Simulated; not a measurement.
# SbIn, B3LYP: a self-consistent calculation at fixed positions

Program: an electronic-structure code (development build), plane waves with its own PAW datasets. The system is an isolated atom, molecule or cluster in a periodic box.

## Input

Lengths are in Å, energies in eV and positions fractional. Keys for the starting density, mixing and convergence are left out.

```yaml
crystal:
  lattice:
    - [11.064267, 0.0, 0.0]
    - [0.0, 11.064267, 0.0]
    - [0.0, 0.0, 11.064267]
  atoms:
    - { symbol: Sb, position: [0.5, 0.5, 0.381275535], spin: 1.0 }
    - { symbol: In, position: [0.5, 0.5, 0.618724465], spin: 1.0 }
kpoints:
  mp_grid: { grid: [1, 1, 1], shift: [0, 0, 0] }
magnetization:
  spin_polarized: true
scf:
  occupations: { method: fermi_dirac }
hamiltonian:
  pseudopotentials: { kind: paw }
  xc: b3lyp
basis:
  ecutwfc: 420
```

## Result

- Free energy: -12108.4539 eV per cell, -6054.2270 eV per atom (its zero depends on the PAW datasets)
- Valence electrons: 28
- Spin: collinear
- Total spin moment of the cell: about 2.0 μB

Electrons near each atom are the smooth valence density's integral over a sphere (radii in Å: Sb 1.40, In 1.40). The spheres may overlap, only waves up to 11 Å⁻¹ are summed, and the values aren't ionic charges. The spin moments are the program's own, from other spheres that don't overlap.

| Atom | Electrons | Spin moment, μB |
|---|---|---|
| Sb 1 | 12.98 | 0.47 |
| In 2 | 11.34 | 0.13 |

Long-wave Fourier components of the smooth valence density, as its integral over the cell times exp(-iG·r), in electrons:

| h k l | d, Å | Re | Im |
|---|---|---|---|
| 0 0 1 | 11.064 | -19.6 | -1.54 |
| 0 1 0 | 11.064 | -26.6 | 0.00 |
| 1 0 0 | 11.064 | -26.6 | 0.00 |
| 0 1 1 | 7.824 | 18.7 | 1.42 |
| 0 1 -1 | 7.824 | 18.7 | -1.42 |
| 1 0 1 | 7.824 | 18.7 | 1.42 |
| 1 0 -1 | 7.824 | 18.7 | -1.42 |
| 1 1 0 | 7.824 | 25.5 | 0.00 |
| 1 -1 0 | 7.824 | 25.2 | 0.00 |
| 1 1 1 | 6.388 | -17.9 | -1.34 |
| 1 1 -1 | 6.388 | -17.9 | 1.34 |
| 1 -1 1 | 6.388 | -17.7 | -1.27 |
| 1 -1 -1 | 6.388 | -17.7 | 1.27 |
| 0 0 2 | 5.532 | 1.97 | 2.04 |

This state isn't known to be the ground state.
